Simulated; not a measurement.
# TmNiSi, LDA +U with spin-orbit coupling: a self-consistent calculation at fixed positions

Program: an electronic-structure code (development build), plane waves with its own PAW datasets. The cell is a known structure type with other elements put in, at an estimated volume. It was generated, and needn't be a real material.

## Input

Lengths are in Å, energies in eV and positions fractional. Keys for the starting density, mixing and convergence are left out.

```yaml
crystal:
  lattice:
    - [0.0, 2.897428, 2.897428]
    - [2.897428, 0.0, 2.897428]
    - [2.897428, 2.897428, 0.0]
  atoms:
    - { symbol: Tm, position: [0.5, 0.5, 0.5] }
    - { symbol: Ni, position: [0.25, 0.25, 0.25] }
    - { symbol: Si, position: [0.0, 0.0, 0.0] }
kpoints:
  mp_grid: { grid: [5, 5, 5], shift: [0.0, 0.0, 0.0] }
magnetization:
  noncollinear: true
  spin_orbit: true
scf:
  occupations: { method: fermi_dirac }
hamiltonian:
  pseudopotentials: { kind: paw_fr }
  xc: lda
  hubbard:
    projectors: all-electron-ortho-atomic
    sites: [{ species: Tm, l: f, u: 8.37, j: 0.83 }]
basis:
  ecutwfc: 420
```

## Result

- Free energy: -19079.0124 eV per cell, -6359.6708 eV per atom (its zero depends on the PAW datasets)
- Energy extrapolated to zero smearing: -19078.9529 eV per cell
- Valence electrons: 45
- k-points at the start of the run: 63 (the crystal's symmetry wasn't imposed)
- Spin: spinor wavefunctions, with every site's spin moment under 0.01 μB

Electrons near each atom are the smooth valence density's integral over a sphere (radii in Å: Tm 1.40, Ni 1.38, Si 1.40). The spheres may overlap, only waves up to 11 Å⁻¹ are summed, and the values aren't ionic charges.

| Atom | Electrons |
|---|---|
| Tm 1 | 21.08 |
| Ni 2 | 18.15 |
| Si 3 | 3.42 |

Eigenvalues of the Hubbard occupation matrices (spin and orbital together):

- Tm 1 4f: 0.02 0.02 1.00 1.00 1.00 1.00 1.00 1.00 1.00 1.00 1.00 1.00 1.00 1.00

Long-wave Fourier components of the smooth valence density, as the integral over the cell of the density times exp(-iG·r), in electrons:

| h k l | d, Å | Re | Im |
|---|---|---|---|
| 0 0 1 | 3.346 | -15.1 | -14.4 |
| 0 1 0 | 3.346 | -15.1 | -14.4 |
| 1 0 0 | 3.346 | -15.1 | -14.4 |
| 1 1 1 | 3.346 | -15.1 | 14.4 |
| 0 1 1 | 2.897 | 2.84 | 0.00 |
| 1 0 1 | 2.897 | 2.84 | 0.00 |
| 1 1 0 | 2.897 | 2.84 | 0.00 |
| 1 2 1 | 2.049 | 22.4 | 0.00 |
| 2 1 1 | 2.049 | 22.4 | 0.00 |
| 0 1 -1 | 2.049 | 22.4 | 0.00 |
| 1 0 -1 | 2.049 | 22.4 | 0.00 |
| 1 1 2 | 2.049 | 22.4 | 0.00 |
| 1 -1 0 | 2.049 | 22.4 | 0.00 |
| 1 1 -1 | 1.747 | -9.97 | -9.15 |

A later search on this cell and these settings reached a state 525 meV per atom lower, so the state above isn't the ground state. An open f shell has many self-consistent states, and a run often ends in a higher one.
